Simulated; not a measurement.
# Nb4Se8Ga, PBE: a self-consistent calculation at fixed positions

Program: an electronic-structure code (development build), plane waves with its own PAW datasets. The cell is disordered. It was generated, and needn't be a real material.

## Input

Lengths are in Å, energies in eV and positions fractional. Keys for the starting density, mixing and convergence are left out.

```yaml
crystal:
  lattice:
    - [6.853863, -1.381298, 0.431032]
    - [0.586814, 6.35907, 0.608321]
    - [1.408894, -1.103207, 6.801852]
  atoms:
    - { symbol: Nb, position: [0.539015, 0.988073, 0.69117] }
    - { symbol: Nb, position: [0.580293, 0.157982, 0.120749] }
    - { symbol: Nb, position: [0.157879, 0.898678, 0.111468] }
    - { symbol: Nb, position: [0.248016, 0.688744, 0.487546] }
    - { symbol: Se, position: [0.507148, 0.647263, 0.04377] }
    - { symbol: Se, position: [0.202259, 0.358466, 0.192432] }
    - { symbol: Se, position: [0.845124, 0.550636, 0.113372] }
    - { symbol: Se, position: [0.258718, 0.167307, 0.501266] }
    - { symbol: Se, position: [0.819664, 0.275891, 0.399143] }
    - { symbol: Se, position: [0.069858, 0.23667, 0.883063] }
    - { symbol: Se, position: [0.863962, 0.473289, 0.727343] }
    - { symbol: Se, position: [0.49804, 0.467432, 0.677291] }
    - { symbol: Ga, position: [0.856196, 0.868883, 0.863841] }
kpoints:
  mp_grid: { grid: [3, 3, 3], shift: [0.5, 0.0, 0.0] }
magnetization:
  spin_polarized: false
scf:
  occupations: { method: fermi_dirac }
  lower_state_search: "off"
hamiltonian:
  pseudopotentials: { kind: paw }
  xc: pbe
basis:
  ecutwfc: 420
```

## Result

- Free energy: -65736.1006 eV per cell, -5056.6231 eV per atom (its zero depends on the PAW datasets)
- Energy extrapolated to zero smearing: -65735.8691 eV per cell
- Valence electrons: 193
- k-points at the start of the run: 14
- Spin: not polarised

Electrons near each atom are the smooth valence density's integral over a sphere (radii in Å: Nb 1.40, Se 1.40, Ga 1.40). The spheres may overlap, only waves up to 11 Å⁻¹ are summed, and the values aren't ionic charges.

| Atom | Electrons |
|---|---|
| Nb 1 | 10.90 |
| Nb 2 | 10.93 |
| Nb 3 | 10.94 |
| Nb 4 | 10.90 |
| Se 5 | 14.93 |
| Se 6 | 15.01 |
| Se 7 | 14.99 |
| Se 8 | 14.91 |
| Se 9 | 14.96 |
| Se 10 | 14.97 |
| Se 11 | 14.99 |
| Se 12 | 14.85 |
| Ga 13 | 11.96 |

Long-wave Fourier components of the smooth valence density, as its integral over the cell times exp(-iG·r), in electrons:

| h k l | d, Å | Re | Im |
|---|---|---|---|
| 0 0 1 | 6.738 | 15.5 | 5.33 |
| 1 0 0 | 6.684 | 4.49 | -1.07 |
| 0 1 0 | 6.382 | -24.2 | -24.8 |
| 1 0 1 | 5.606 | -5.45 | 9.65 |
| 1 -1 0 | 4.841 | 3.65 | -1.36 |
| 0 1 -1 | 4.675 | 4.07 | 16.4 |
| 0 1 1 | 4.593 | -8.00 | 20.1 |
| 1 1 0 | 4.419 | -8.90 | -26.2 |
| 1 -1 1 | 4.416 | 17.7 | 18.2 |
| 1 0 -1 | 4.188 | 23.1 | 17.6 |
| 1 1 1 | 4.034 | -6.38 | -8.07 |
| 1 -1 -1 | 3.578 | 19.5 | -6.94 |
| 1 1 -1 | 3.430 | -12.6 | -1.26 |
| 1 0 2 | 3.424 | -13.1 | 15.1 |

This state isn't known to be the ground state.
